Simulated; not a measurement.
# Cd2GaAgS4, HSE06: a self-consistent calculation at fixed positions

Program: an electronic-structure code (development build), plane waves with its own PAW datasets. The cell is a known structure type with other elements put in, at an estimated volume. It was generated, and needn't be a real material.

## Input

Lengths are in Å, energies in eV and positions fractional. Keys for the starting density, mixing and convergence are left out.

```yaml
crystal:
  lattice:
    - [0.0, 5.717347, 0.0]
    - [5.717347, 0.0, 0.0]
    - [2.858674, 2.858674, -5.643836]
  atoms:
    - { symbol: Cd, position: [0.75, 0.25, 0.5] }
    - { symbol: Cd, position: [0.25, 0.75, 0.5] }
    - { symbol: Ga, position: [0.0, 0.0, 0.0] }
    - { symbol: Ag, position: [0.5, 0.5, 0.0] }
    - { symbol: S, position: [0.62745, 0.62745, 0.25288] }
    - { symbol: S, position: [0.37255, 0.88033, 0.74712] }
    - { symbol: S, position: [0.11967, 0.11967, 0.25288] }
    - { symbol: S, position: [0.88033, 0.37255, 0.74712] }
kpoints:
  mp_grid: { grid: [2, 2, 2], shift: [0, 0, 0] }
magnetization:
  spin_polarized: false
scf:
  occupations: { method: fermi_dirac }
hamiltonian:
  pseudopotentials: { kind: paw }
  xc: hse06
basis:
  ecutwfc: 420
```

## Result

The hybrid ran on the mesh above. Its free energy and density were then corrected to a 4×4×3 mesh, by adding the change that a PBE run showed between the two meshes.

- Free energy: -31508.5780 eV per cell, -3938.5723 eV per atom (its zero depends on the PAW datasets)
- Valence electrons: 96
- k-points at the start of the run: 4
- Spin: not polarised

Electrons near each atom are the smooth valence density's integral over a sphere (radii in Å: Cd 1.40, Ga 1.40, Ag 1.40, S 1.32). The spheres may overlap, only waves up to 11 Å⁻¹ are summed, and the values aren't ionic charges.

| Atom | Electrons |
|---|---|
| Cd 1 | 18.88 |
| Cd 2 | 18.88 |
| Ga 3 | 11.83 |
| Ag 4 | 18.14 |
| S 5 | 5.43 |
| S 6 | 5.43 |
| S 7 | 5.43 |
| S 8 | 5.43 |

Long-wave Fourier components of the smooth valence density, as the integral over the cell of the density times exp(-iG·r), in electrons:

| h k l | d, Å | Re | Im |
|---|---|---|---|
| 0 0 1 | 5.644 | -7.30 | 0.00 |
| 0 1 0 | 5.100 | -4.94 | 0.00 |
| 0 1 1 | 5.100 | -4.94 | 0.00 |
| 1 0 0 | 5.100 | -4.94 | 0.00 |
| 1 0 1 | 5.100 | -4.94 | 0.00 |
| 1 1 1 | 4.043 | -6.23 | 0.00 |
| 1 -1 0 | 4.043 | -6.23 | 0.00 |
| 1 1 0 | 3.287 | 51.3 | -12.3 |
| 1 1 2 | 3.287 | 51.3 | 12.3 |
| 1 -1 1 | 3.287 | 51.3 | -12.3 |
| 1 -1 -1 | 3.287 | 51.3 | 12.3 |
| 0 1 2 | 3.143 | -4.19 | 0.00 |
| 0 1 -1 | 3.143 | -4.19 | 0.00 |
| 1 0 2 | 3.143 | -4.19 | 0.00 |

This state isn't known to be the ground state.
